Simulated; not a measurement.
# CoS4Mo2, r2SCAN: a self-consistent calculation at fixed positions

Program: an electronic-structure code (development build), plane waves with its own PAW datasets. The cell is strained, with displaced atoms. It was generated, and needn't be a real material.

## Input

Lengths are in Å, energies in eV and positions fractional. Keys for the starting density, mixing and convergence are left out.

```yaml
crystal:
  lattice:
    - [0.007447, 3.35301, -0.017216]
    - [3.791437, -1.695229, 5.205973]
    - [2.904326, 0.033599, -5.18017]
  atoms:
    - { symbol: Co, position: [0.035908, 0.001261, 0.990007] }
    - { symbol: S, position: [0.380861, 0.719435, 0.029397] }
    - { symbol: S, position: [0.669119, 0.285993, 0.998211] }
    - { symbol: S, position: [0.092617, 0.19273, 0.437034] }
    - { symbol: S, position: [0.870828, 0.784933, 0.561799] }
    - { symbol: Mo, position: [0.231644, 0.511966, 0.294784] }
    - { symbol: Mo, position: [0.754336, 0.489037, 0.690939] }
kpoints:
  mp_grid: { grid: [6, 3, 4], shift: [0.5, 0.5, 0.5] }
magnetization:
  spin_polarized: true
scf:
  occupations: { method: fermi_dirac, width: 0.0308 }
hamiltonian:
  pseudopotentials: { kind: paw }
  xc: r2scan
basis:
  ecutwfc: 500
```

## Result

- Free energy: -18694.4856 eV per cell, -2670.6408 eV per atom (its zero depends on the PAW datasets)
- Energy extrapolated to zero smearing: -18694.4819 eV per cell
- Valence electrons: 69
- k-points at the start of the run: 36
- Spin: collinear
- Total spin moment of the cell: about 1.9 μB

Electrons near each atom are the smooth valence density's integral over a sphere (radii in Å: Co 1.39, S 1.32, Mo 1.40). The spheres may overlap, only waves up to 11 Å⁻¹ are summed, and the values aren't ionic charges. The spin moments are the program's own, from other spheres that don't overlap.

| Atom | Electrons | Spin moment, μB |
|---|---|---|
| Co 1 | 16.44 | 1.98 |
| S 2 | 5.50 | 0.04 |
| S 3 | 5.59 | 0.03 |
| S 4 | 5.42 | 0.01 |
| S 5 | 5.59 | 0.02 |
| Mo 6 | 12.79 | 0.02 |
| Mo 7 | 12.65 | -0.18 |

Long-wave Fourier components of the smooth valence density, as its integral over the cell times exp(-iG·r), in electrons:

| h k l | d, Å | Re | Im |
|---|---|---|---|
| 0 1 0 | 5.852 | -7.08 | 0.17 |
| 0 0 1 | 5.400 | 8.51 | -0.21 |
| 0 1 -1 | 5.187 | 18.9 | -1.47 |
| 0 1 1 | 3.337 | 15.2 | 0.80 |
| 1 -1 0 | 3.224 | 11.4 | -2.18 |
| 1 0 0 | 3.222 | 14.7 | -1.79 |
| 0 2 -1 | 3.187 | 10.4 | -0.35 |
| 0 1 -2 | 2.966 | 20.4 | -3.29 |
| 1 -1 1 | 2.933 | 21.4 | -0.02 |
| 0 2 0 | 2.926 | 18.4 | -0.73 |
| 1 0 -1 | 2.905 | 20.6 | -3.57 |
| 0 0 2 | 2.700 | 8.22 | -0.22 |
| 1 0 1 | 2.647 | -7.84 | -2.84 |
| 1 -1 -1 | 2.629 | -7.29 | -3.31 |

This state isn't known to be the ground state.
